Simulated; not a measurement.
# Sr2Sb4O12, a composed functional: a self-consistent calculation at fixed positions

Program: an electronic-structure code (development build), plane waves with its own PAW datasets. The cell is disordered. It was generated, and needn't be a real material.

## Input

Lengths are in Å, energies in eV and positions fractional. Keys for the starting density, mixing and convergence are left out.

```yaml
crystal:
  lattice:
    - [6.461062, 0.211803, 0.194232]
    - [1.483075, 7.366698, -0.410773]
    - [0.266772, -0.454326, 6.23121]
  atoms:
    - { symbol: Sr, position: [0.185911, 0.611342, 0.132317] }
    - { symbol: Sr, position: [0.594706, 0.161218, 0.227817] }
    - { symbol: Sb, position: [0.2753, 0.465326, 0.609581] }
    - { symbol: Sb, position: [0.318738, 0.918553, 0.493588] }
    - { symbol: Sb, position: [0.696099, 0.995168, 0.697494] }
    - { symbol: Sb, position: [0.96099, 0.244369, 0.549176] }
    - { symbol: O, position: [0.998783, 0.305201, 0.173429] }
    - { symbol: O, position: [0.987605, 0.728087, 0.562163] }
    - { symbol: O, position: [0.973569, 0.146463, 0.913973] }
    - { symbol: O, position: [0.067372, 0.889333, 0.792179] }
    - { symbol: O, position: [0.705051, 0.306509, 0.86277] }
    - { symbol: O, position: [0.551952, 0.613968, 0.475963] }
    - { symbol: O, position: [0.440248, 0.902649, 0.950079] }
    - { symbol: O, position: [0.272571, 0.155984, 0.930286] }
    - { symbol: O, position: [0.841989, 0.572963, 0.884001] }
    - { symbol: O, position: [0.762425, 0.739399, 0.367819] }
    - { symbol: O, position: [0.664031, 0.545352, 0.176009] }
    - { symbol: O, position: [0.602523, 0.52312, 0.742582] }
kpoints:
  mp_grid: { grid: [3, 3, 3], shift: [0.0, 0.5, 0.0] }
magnetization:
  spin_polarized: false
scf:
  occupations: { method: fermi_dirac }
  lower_state_search: "off"
hamiltonian:
  pseudopotentials: { kind: paw }
  xc: { exchange: r2scan, correlation: pbe }
basis:
  ecutwfc: 500
```

## Result

- Free energy: -39886.3103 eV per cell, -2215.9061 eV per atom (its zero depends on the PAW datasets)
- Energy extrapolated to zero smearing: -39886.1209 eV per cell
- Valence electrons: 152
- k-points at the start of the run: 14
- Spin: not polarised

Electrons near each atom are the smooth valence density's integral over a sphere (radii in Å: Sr 1.40, Sb 1.40, O 0.95). The spheres may overlap, only waves up to 11 Å⁻¹ are summed, and the values aren't ionic charges.

| Atom | Electrons |
|---|---|
| Sr 1 | 7.92 |
| Sr 2 | 7.97 |
| Sb 3 | 12.91 |
| Sb 4 | 12.85 |
| Sb 5 | 12.77 |
| Sb 6 | 12.90 |
| O 7 | 5.36 |
| O 8 | 5.40 |
| O 9 | 5.31 |
| O 10 | 5.39 |
| O 11 | 5.42 |
| O 12 | 5.37 |
| O 13 | 5.33 |
| O 14 | 5.30 |
| O 15 | 5.27 |
| O 16 | 5.34 |
| O 17 | 5.24 |
| O 18 | 5.31 |

Long-wave Fourier components of the smooth valence density, as its integral over the cell times exp(-iG·r), in electrons:

| h k l | d, Å | Re | Im |
|---|---|---|---|
| 0 1 0 | 7.260 | 0.38 | -3.97 |
| 1 0 0 | 6.267 | 2.52 | 5.17 |
| 0 0 1 | 6.179 | -17.7 | 23.1 |
| 1 1 0 | 5.424 | 2.97 | -12.1 |
| 0 1 -1 | 5.060 | -3.96 | -18.5 |
| 1 0 1 | 4.638 | -2.01 | 10.5 |
| 0 1 1 | 4.416 | 2.43 | -0.62 |
| 1 -1 0 | 4.268 | -7.37 | 9.81 |
| 1 0 -1 | 4.195 | 2.75 | 1.35 |
| 1 1 -1 | 4.109 | 4.67 | -8.45 |
| 1 1 1 | 4.045 | -7.80 | 5.10 |
| 1 -1 1 | 3.785 | -9.83 | -7.45 |
| 0 2 0 | 3.630 | 7.58 | -5.79 |
| 1 2 0 | 3.525 | -13.4 | -9.36 |

This state isn't known to be the ground state.
